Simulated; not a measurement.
# O4Zr2, a composed functional: a self-consistent calculation at fixed positions

Program: an electronic-structure code (development build), plane waves with its own PAW datasets. The cell matches entry 1525705 of the Crystallography Open Database, at 1.000 times its volume per atom.

## Input

Lengths are in Å, energies in eV and positions fractional. Keys for the starting density, mixing and convergence are left out.

```yaml
crystal:
  lattice:
    - [3.5781, 0.0, 0.0]
    - [0.0, 3.5781, 0.0]
    - [0.0, 0.0, 5.1623]
  atoms:
    - { symbol: O, position: [0.0, 0.5, 0.0484] }
    - { symbol: O, position: [0.0, 0.5, 0.5484] }
    - { symbol: O, position: [0.5, 0.0, 0.4516] }
    - { symbol: O, position: [0.5, 0.0, 0.9516] }
    - { symbol: Zr, position: [0.0, 0.0, 0.0] }
    - { symbol: Zr, position: [0.5, 0.5, 0.5] }
kpoints:
  mp_grid: { grid: [3, 3, 2], shift: [0, 0, 0] }
magnetization:
  spin_polarized: false
scf:
  occupations: { method: fermi_dirac }
hamiltonian:
  pseudopotentials: { kind: paw }
  xc:
    exchange: pbe
    correlation: pbe
    exx: [{ coeff: 0.169, omega: 0.912 }, { coeff: 0.125 }]
basis:
  ecutwfc: 420
```

## Result

The hybrid ran on the mesh above. Its free energy and density were then corrected to a 5×5×4 mesh, by adding the change that a PBE run showed between the two meshes.

- Free energy: -10640.4945 eV per cell, -1773.4157 eV per atom (its zero depends on the PAW datasets)
- Valence electrons: 48
- k-points at the start of the run: 6
- Spin: not polarised

Electrons near each atom are the smooth valence density's integral over a sphere (radii in Å: O 0.95, Zr 1.40). The spheres may overlap, only waves up to 11 Å⁻¹ are summed, and the values aren't ionic charges.

| Atom | Electrons |
|---|---|
| O 1 | 6.06 |
| O 2 | 6.06 |
| O 3 | 6.06 |
| O 4 | 6.06 |
| Zr 5 | 12.00 |
| Zr 6 | 12.00 |

Long-wave Fourier components of the smooth valence density, as its integral over the cell times exp(-iG·r), in electrons:

| h k l | d, Å | Re | Im |
|---|---|---|---|
| 0 1 1 | 2.941 | 11.6 | 0.00 |
| 0 1 -1 | 2.941 | 11.6 | 0.00 |
| 1 0 1 | 2.941 | 11.6 | 0.00 |
| 1 0 -1 | 2.941 | 11.6 | 0.00 |
| 0 0 2 | 2.581 | 23.9 | 0.00 |
| 1 1 0 | 2.530 | -6.75 | 0.00 |
| 1 -1 0 | 2.530 | -6.75 | 0.00 |
| 0 1 2 | 2.093 | 0.00 | 7.60 |
| 0 1 -2 | 2.093 | 0.00 | -7.60 |
| 1 0 2 | 2.093 | 0.00 | -7.60 |
| 1 0 -2 | 2.093 | 0.00 | 7.60 |
| 1 1 2 | 1.807 | -3.51 | 0.00 |
| 1 1 -2 | 1.807 | -3.51 | 0.00 |
| 1 -1 2 | 1.807 | -3.51 | 0.00 |

This state isn't known to be the ground state.
